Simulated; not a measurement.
# NH3, a composed functional: a self-consistent calculation at fixed positions

Program: an electronic-structure code (development build), plane waves with its own PAW datasets. The system is an isolated atom, molecule or cluster in a periodic box.

## Input

Lengths are in Å, energies in eV and positions fractional. Keys for the starting density, mixing and convergence are left out.

```yaml
crystal:
  lattice:
    - [13.22789, 0.0, 0.0]
    - [0.0, 12.622499, 0.0]
    - [0.0, 0.0, 13.607455]
  atoms:
    - { symbol: "N", position: [0.474363958, 0.472576701, 0.510565956] }
    - { symbol: H, position: [0.453062231, 0.498283366, 0.438369916] }
    - { symbol: H, position: [0.549051373, 0.500965406, 0.514460617] }
    - { symbol: H, position: [0.450948627, 0.527423299, 0.561630084] }
kpoints:
  mp_grid: { grid: [1, 1, 1], shift: [0.0, 0.0, 0.0] }
magnetization:
  spin_polarized: false
scf:
  occupations: { method: fermi_dirac }
  lower_state_search: "off"
hamiltonian:
  pseudopotentials: { kind: paw }
  xc:
    exchange: { pbe: { weight: 1.0, kappa: 0.516, mu: 0.1037 } }
    correlation: lda
basis:
  ecutwfc: 420
```

## Result

- Free energy: -431.0223 eV per cell, -107.7556 eV per atom (its zero depends on the PAW datasets)
- Energy extrapolated to zero smearing: -431.0223 eV per cell
- Valence electrons: 8
- k-points at the start of the run: 1
- Spin: not polarised

Electrons near each atom are the smooth valence density's integral over a sphere (radii in Å: N 1.02, H 0.66). The spheres may overlap, only waves up to 11 Å⁻¹ are summed, and the values aren't ionic charges.

| Atom | Electrons |
|---|---|
| N 1 | 5.32 |
| H 2 | 0.86 |
| H 3 | 0.91 |
| H 4 | 0.94 |

Long-wave Fourier components of the smooth valence density, as its integral over the cell times exp(-iG·r), in electrons:

| h k l | d, Å | Re | Im |
|---|---|---|---|
| 0 0 1 | 13.607 | -7.70 | 0.44 |
| 1 0 0 | 13.228 | -7.63 | -1.10 |
| 0 1 0 | 12.623 | -7.67 | -0.83 |
| 1 0 1 | 9.485 | 7.39 | 0.63 |
| 1 0 -1 | 9.485 | 7.30 | 1.47 |
| 0 1 1 | 9.254 | 7.41 | 0.40 |
| 0 1 -1 | 9.254 | 7.35 | 1.23 |
| 1 1 0 | 9.132 | 7.20 | 1.85 |
| 1 -1 0 | 9.132 | 7.44 | 0.25 |
| 1 1 1 | 7.583 | -7.00 | -1.39 |
| 1 1 -1 | 7.583 | -6.86 | -2.19 |
| 1 -1 1 | 7.583 | -7.18 | 0.18 |
| 1 -1 -1 | 7.583 | -7.15 | -0.61 |
| 0 0 2 | 6.804 | 6.87 | -0.82 |

This state isn't known to be the ground state.
